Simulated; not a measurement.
# TbRu3B2, PBE: a self-consistent calculation at fixed positions

Program: an electronic-structure code (development build), plane waves with its own PAW datasets. The cell is a slab in vacuum. It was generated, and needn't be a real material.

## Input

Lengths are in Å, energies in eV and positions fractional. Keys for the starting density, mixing and convergence are left out.

```yaml
crystal:
  lattice:
    - [5.370284, 0.0, 0.0]
    - [-0.005159, 2.920233, 0.0]
    - [0.0, 0.0, 16.512428]
  atoms:
    - { symbol: Tb, position: [0.916015, 0.980386, 0.045447], spin: 6.0 }
    - { symbol: Ru, position: [0.653288, 0.522476, 0.1874], spin: 2.0 }
    - { symbol: Ru, position: [0.161469, 0.512943, 0.189885], spin: 2.0 }
    - { symbol: Ru, position: [0.424281, 0.508827, 0.042683], spin: 2.0 }
    - { symbol: B, position: [0.400911, 0.001619, 0.147125], spin: 0.0 }
    - { symbol: B, position: [0.916249, 0.014248, 0.233901], spin: 0.0 }
kpoints:
  mp_grid: { grid: [4, 6, 1], shift: [0.5, 0.5, 0.0] }
magnetization:
  spin_polarized: true
scf:
  occupations: { method: fermi_dirac }
hamiltonian:
  pseudopotentials: { kind: paw }
  xc: pbe
basis:
  ecutwfc: 420
```

## Result

- Free energy: -27889.2202 eV per cell, -4648.2034 eV per atom (its zero depends on the PAW datasets)
- Energy extrapolated to zero smearing: -27889.0454 eV per cell
- Valence electrons: 73
- k-points at the start of the run: 12
- Spin: collinear
- Total spin moment of the cell: about 6.4 μB

Electrons near each atom are the smooth valence density's integral over a sphere (radii in Å: Tb 1.40, Ru 1.40, B 1.15). The spheres may overlap, only waves up to 11 Å⁻¹ are summed, and the values aren't ionic charges. The spin moments are the program's own, from other spheres that don't overlap.

| Atom | Electrons | Spin moment, μB |
|---|---|---|
| Tb 1 | 16.91 | 5.90 |
| Ru 2 | 15.55 | 0.04 |
| Ru 3 | 15.65 | 0.05 |
| Ru 4 | 15.13 | 0.14 |
| B 5 | 3.37 | 0.00 |
| B 6 | 2.91 | 0.00 |

Long-wave Fourier components of the smooth valence density, as its integral over the cell times exp(-iG·r), in electrons:

| h k l | d, Å | Re | Im |
|---|---|---|---|
| 0 0 1 | 16.512 | 46.8 | -43.8 |
| 0 0 2 | 8.256 | 2.76 | -41.0 |
| 0 0 3 | 5.504 | -8.03 | -9.69 |
| 1 0 0 | 5.370 | 1.03 | 1.12 |
| 1 0 1 | 5.107 | 0.39 | 0.27 |
| 1 0 -1 | 5.107 | -0.09 | 1.59 |
| 1 0 2 | 4.502 | 0.07 | 1.62 |
| 1 0 -2 | 4.502 | -0.18 | 0.50 |
| 0 0 4 | 4.128 | 12.3 | 2.29 |
| 1 0 3 | 3.844 | 2.63 | 2.18 |
| 1 0 -3 | 3.844 | 1.26 | 1.02 |
| 0 0 5 | 3.303 | 24.3 | -15.0 |
| 1 0 4 | 3.273 | 4.45 | -0.96 |
| 1 0 -4 | 3.273 | 0.68 | 3.32 |

This state isn't known to be the ground state. An open f shell has many self-consistent states, and a run often ends in a higher one.
